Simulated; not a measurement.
# F4Ni2, PBE0: a self-consistent calculation at fixed positions

Program: an electronic-structure code (development build), plane waves with its own PAW datasets. The cell is strained, with displaced atoms. It was generated, and needn't be a real material.

## Input

Lengths are in Å, energies in eV and positions fractional. Keys for the starting density, mixing and convergence are left out.

```yaml
crystal:
  lattice:
    - [4.437297, -0.00479, 0.033958]
    - [-0.00479, 4.493978, 0.015502]
    - [0.02252, 0.010281, 2.973114]
  atoms:
    - { symbol: F, position: [0.346821, 0.229739, 0.944108] }
    - { symbol: F, position: [0.198867, 0.807841, 0.519775] }
    - { symbol: F, position: [0.713819, 0.685281, 0.977048] }
    - { symbol: F, position: [0.79136, 0.140882, 0.485335] }
    - { symbol: Ni, position: [0.991418, 0.99021, 0.009008], spin: 2.0 }
    - { symbol: Ni, position: [0.500655, 0.524407, 0.52088], spin: -2.0 }
kpoints:
  mp_grid: { grid: [4, 4, 6], shift: [0, 0, 0] }
magnetization:
  spin_polarized: true
scf:
  occupations: { method: fermi_dirac }
hamiltonian:
  pseudopotentials: { kind: paw }
  xc: pbe0
basis:
  ecutwfc: 420
```

## Result

- Free energy: -14910.3728 eV per cell, -2485.0621 eV per atom (its zero depends on the PAW datasets)
- Energy extrapolated to zero smearing: -14910.3728 eV per cell
- Valence electrons: 64
- k-points at the start of the run: 52
- Spin: collinear
- Total spin moment of the cell: about 0.0 μB

Electrons near each atom are the smooth valence density's integral over a sphere (radii in Å: F 0.96, Ni 1.38). The spheres may overlap, only waves up to 11 Å⁻¹ are summed, and the values aren't ionic charges. The spin moments are the program's own, from other spheres that don't overlap.

| Atom | Electrons | Spin moment, μB |
|---|---|---|
| F 1 | 6.80 | -0.02 |
| F 2 | 6.86 | 0.02 |
| F 3 | 6.88 | -0.03 |
| F 4 | 6.86 | 0.05 |
| Ni 5 | 18.62 | 1.68 |
| Ni 6 | 17.96 | -1.69 |

Long-wave Fourier components of the smooth valence density, as its integral over the cell times exp(-iG·r), in electrons:

| h k l | d, Å | Re | Im |
|---|---|---|---|
| 0 1 0 | 4.494 | 4.78 | 3.79 |
| 1 0 0 | 4.437 | -1.42 | 1.96 |
| 1 -1 0 | 3.161 | 29.3 | -1.83 |
| 1 1 0 | 3.154 | 28.3 | 0.80 |
| 0 0 1 | 2.973 | -0.20 | 3.86 |
| 0 1 1 | 2.487 | 17.9 | -4.41 |
| 1 0 1 | 2.487 | 19.5 | -1.88 |
| 0 1 -1 | 2.471 | 18.0 | 0.43 |
| 1 0 -1 | 2.453 | 15.9 | 4.76 |
| 0 2 0 | 2.247 | 10.6 | -7.92 |
| 2 0 0 | 2.219 | 9.74 | 2.90 |
| 1 1 1 | 2.180 | -15.1 | -0.10 |
| 1 -1 1 | 2.172 | 15.0 | -3.68 |
| 1 -1 -1 | 2.159 | 11.8 | -8.39 |

This state isn't known to be the ground state.
